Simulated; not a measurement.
# Mn2Si2Np, PBE: a self-consistent calculation at fixed positions

Program: an electronic-structure code (development build), plane waves with its own PAW datasets. The cell matches entry 1538024 of the Crystallography Open Database, at 1.005 times its volume per atom.

## Input

Lengths are in Å, energies in eV and positions fractional. Keys for the starting density, mixing and convergence are left out.

```yaml
crystal:
  lattice:
    - [0.0, 3.90121, 0.0]
    - [3.90121, 0.0, 0.0]
    - [1.950605, 1.950605, -4.776603]
  atoms:
    - { symbol: Mn, position: [0.75, 0.25, 0.5] }
    - { symbol: Mn, position: [0.25, 0.75, 0.5] }
    - { symbol: Si, position: [0.375, 0.375, 0.25] }
    - { symbol: Si, position: [0.625, 0.625, 0.75] }
    - { symbol: Np, position: [0.0, 0.0, 0.0] }
kpoints:
  mp_grid: { grid: [5, 5, 4], shift: [0.5, 0.5, 0.0] }
magnetization:
  spin_polarized: false
scf:
  occupations: { method: fermi_dirac }
  lower_state_search: "off"
hamiltonian:
  pseudopotentials: { kind: paw }
  xc: pbe
basis:
  ecutwfc: 420
```

## Result

- Free energy: -23635.0739 eV per cell, -4727.0148 eV per atom (its zero depends on the PAW datasets)
- Energy extrapolated to zero smearing: -23634.8988 eV per cell
- Valence electrons: 53
- k-points at the start of the run: 33
- Spin: not polarised

Electrons near each atom are the smooth valence density's integral over a sphere (radii in Å: Mn 1.40, Si 1.40, Np 1.40). The spheres may overlap, only waves up to 11 Å⁻¹ are summed, and the values aren't ionic charges.

| Atom | Electrons |
|---|---|
| Mn 1 | 15.16 |
| Mn 2 | 15.16 |
| Si 3 | 4.11 |
| Si 4 | 4.11 |
| Np 5 | 12.07 |

Long-wave Fourier components of the smooth valence density, as the integral over the cell of the density times exp(-iG·r), in electrons:

| h k l | d, Å | Re | Im |
|---|---|---|---|
| 0 0 1 | 4.777 | -15.3 | 0.00 |
| 0 1 0 | 3.612 | 5.79 | 0.00 |
| 0 1 1 | 3.612 | 5.79 | 0.00 |
| 1 0 0 | 3.612 | 5.79 | 0.00 |
| 1 0 1 | 3.612 | 5.79 | 0.00 |
| 1 1 1 | 2.759 | -12.5 | 0.00 |
| 1 -1 0 | 2.759 | -12.5 | 0.00 |
| 0 1 2 | 2.467 | 5.34 | 0.00 |
| 0 1 -1 | 2.467 | 5.34 | 0.00 |
| 1 0 2 | 2.467 | 5.34 | 0.00 |
| 1 0 -1 | 2.467 | 5.34 | 0.00 |
| 1 1 0 | 2.389 | 21.8 | 0.00 |
| 1 1 2 | 2.389 | 21.8 | 0.00 |
| 1 -1 1 | 2.389 | 21.8 | 0.00 |

This state isn't known to be the ground state. Spin polarisation was switched off, and a magnetic state may lie much lower.
